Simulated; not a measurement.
# O4Na2Mn2, r2SCAN +U: a self-consistent calculation at fixed positions

Program: an electronic-structure code (development build), plane waves with its own PAW datasets. The cell matches entry 1527918 of the Crystallography Open Database, at 1.007 times its volume per atom.

## Input

Lengths are in Å, energies in eV and positions fractional. Keys for the starting density, mixing and convergence are left out.

```yaml
crystal:
  lattice:
    - [5.64242035, 0.0, 0.0]
    - [5.07141342, -1.43315472, -5.32696596]
    - [5.07141342, 1.43315472, -5.32696596]
  atoms:
    - { symbol: O, position: [0.1755, 0.1025, 0.1025] }
    - { symbol: O, position: [0.6755, 0.6025, 0.6025] }
    - { symbol: O, position: [0.3245, 0.3975, 0.3975] }
    - { symbol: O, position: [0.8245, 0.8975, 0.8975] }
    - { symbol: Na, position: [0.25, 0.25, 0.25] }
    - { symbol: Na, position: [0.75, 0.75, 0.75] }
    - { symbol: Mn, position: [0.0, 0.0, 0.0] }
    - { symbol: Mn, position: [0.5, 0.5, 0.5] }
kpoints:
  mp_grid: { grid: [5, 6, 6], shift: [0.5, 0.0, 0.0] }
magnetization:
  spin_polarized: true
scf:
  occupations: { method: fermi_dirac, width: 0.0237 }
hamiltonian:
  pseudopotentials: { kind: paw }
  xc: r2scan
  hubbard:
    projectors: all-electron-ortho-atomic
    sites: [{ species: Mn, l: d, u_eff: 5.44 }]
basis:
  ecutwfc: 500
```

## Result

- Free energy: -13061.3809 eV per cell, -1632.6726 eV per atom (its zero depends on the PAW datasets)
- Energy extrapolated to zero smearing: -13061.3809 eV per cell
- Valence electrons: 72
- k-points at the start of the run: 55
- Spin: collinear
- Total spin moment of the cell: about 8.0 μB

Electrons near each atom are the smooth valence density's integral over a sphere (radii in Å: O 0.95, Na 1.40, Mn 1.40). The spheres may overlap, only waves up to 11 Å⁻¹ are summed, and the values aren't ionic charges. The spin moments are the program's own, from other spheres that don't overlap.

| Atom | Electrons | Spin moment, μB |
|---|---|---|
| O 1 | 5.76 | -0.07 |
| O 2 | 5.76 | -0.07 |
| O 3 | 5.76 | -0.07 |
| O 4 | 5.76 | -0.07 |
| Na 5 | 8.54 | 0.00 |
| Na 6 | 8.54 | 0.00 |
| Mn 7 | 14.77 | 3.57 |
| Mn 8 | 14.77 | 3.57 |

Long-wave Fourier components of the smooth valence density, as its integral over the cell times exp(-iG·r), in electrons:

| h k l | d, Å | Re | Im |
|---|---|---|---|
| 0 1 1 | 5.327 | 16.1 | 0.00 |
| 2 2 2 | 2.805 | 7.80 | 0.00 |
| 0 2 2 | 2.663 | 17.5 | 0.00 |
| 2 1 1 | 2.599 | 15.8 | 0.00 |
| 1 0 1 | 2.510 | 3.08 | 0.00 |
| 1 1 0 | 2.510 | 3.08 | 0.00 |
| 1 1 2 | 2.455 | 14.6 | 0.00 |
| 1 2 1 | 2.455 | 14.6 | 0.00 |
| 2 3 3 | 2.380 | 44.1 | 0.00 |
| 1 0 -1 | 2.122 | 39.0 | 0.00 |
| 1 -1 0 | 2.122 | 39.0 | 0.00 |
| 2 0 0 | 2.043 | -2.89 | 0.00 |
| 1 2 3 | 2.027 | -0.25 | 0.00 |
| 1 3 2 | 2.027 | -0.25 | 0.00 |

This state isn't known to be the ground state.
